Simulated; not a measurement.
# Rb2KF5V, r2SCAN: a self-consistent calculation at fixed positions

Program: an electronic-structure code (development build), plane waves with its own PAW datasets. The cell is a crystal's, with a point defect. It was generated, and needn't be a real material.

## Input

Lengths are in Å, energies in eV and positions fractional. Keys for the starting density, mixing and convergence are left out.

```yaml
crystal:
  lattice:
    - [0.035548, 4.629898, 4.400146]
    - [4.569986, 0.001573, 4.43412]
    - [4.464858, 4.558745, 0.106701]
  atoms:
    - { symbol: Rb, position: [0.255933, 0.245973, 0.245859] }
    - { symbol: Rb, position: [0.746336, 0.752381, 0.752112] }
    - { symbol: K, position: [0.504456, 0.500688, 0.502503] }
    - { symbol: F, position: [0.773288, 0.215248, 0.226102] }
    - { symbol: F, position: [0.21764, 0.785997, 0.21677] }
    - { symbol: F, position: [0.771829, 0.218252, 0.788921] }
    - { symbol: F, position: [0.221527, 0.225184, 0.777319] }
    - { symbol: F, position: [0.788602, 0.777654, 0.211758] }
    - { symbol: V, position: [0.004884, 0.002737, 0.996094] }
kpoints:
  mp_grid: { grid: [4, 4, 4], shift: [0.0, 0.0, 0.5] }
magnetization:
  spin_polarized: false
scf:
  occupations: { method: gaussian, width: 0.0177 }
  lower_state_search: "off"
hamiltonian:
  pseudopotentials: { kind: paw }
  xc: r2scan
basis:
  ecutwfc: 500
```

## Result

- Free energy: -15073.4966 eV per cell, -1674.8330 eV per atom (its zero depends on the PAW datasets)
- Energy extrapolated to zero smearing: -15073.4934 eV per cell
- Valence electrons: 75
- k-points at the start of the run: 32
- Spin: not polarised

Electrons near each atom are the smooth valence density's integral over a sphere (radii in Å: Rb 1.40, K 1.40, F 0.96, V 1.40). The spheres may overlap, only waves up to 11 Å⁻¹ are summed, and the values aren't ionic charges.

| Atom | Electrons |
|---|---|
| Rb 1 | 7.45 |
| Rb 2 | 7.44 |
| K 3 | 7.91 |
| F 4 | 6.74 |
| F 5 | 6.73 |
| F 6 | 6.73 |
| F 7 | 6.75 |
| F 8 | 6.75 |
| V 9 | 12.56 |

Long-wave Fourier components of the smooth valence density, as its integral over the cell times exp(-iG·r), in electrons:

| h k l | d, Å | Re | Im |
|---|---|---|---|
| 1 1 1 | 5.234 | 9.64 | -6.26 |
| 0 1 0 | 5.229 | 10.3 | -6.66 |
| 1 0 0 | 5.173 | 9.22 | 6.33 |
| 0 0 1 | 5.066 | 10.4 | -6.00 |
| 1 0 1 | 4.593 | 12.2 | -0.40 |
| 0 1 1 | 4.497 | 24.3 | -2.48 |
| 1 1 0 | 4.362 | 12.1 | 0.50 |
| 1 -1 0 | 3.239 | 18.6 | 0.84 |
| 2 1 1 | 3.189 | 7.42 | -0.40 |
| 1 1 2 | 3.188 | 18.3 | -1.78 |
| 1 2 1 | 3.182 | 18.3 | -2.86 |
| 0 1 -1 | 3.137 | 7.32 | 0.41 |
| 1 0 -1 | 3.082 | 17.7 | 2.20 |
| 2 0 1 | 2.767 | 0.85 | 4.89 |

This state isn't known to be the ground state.
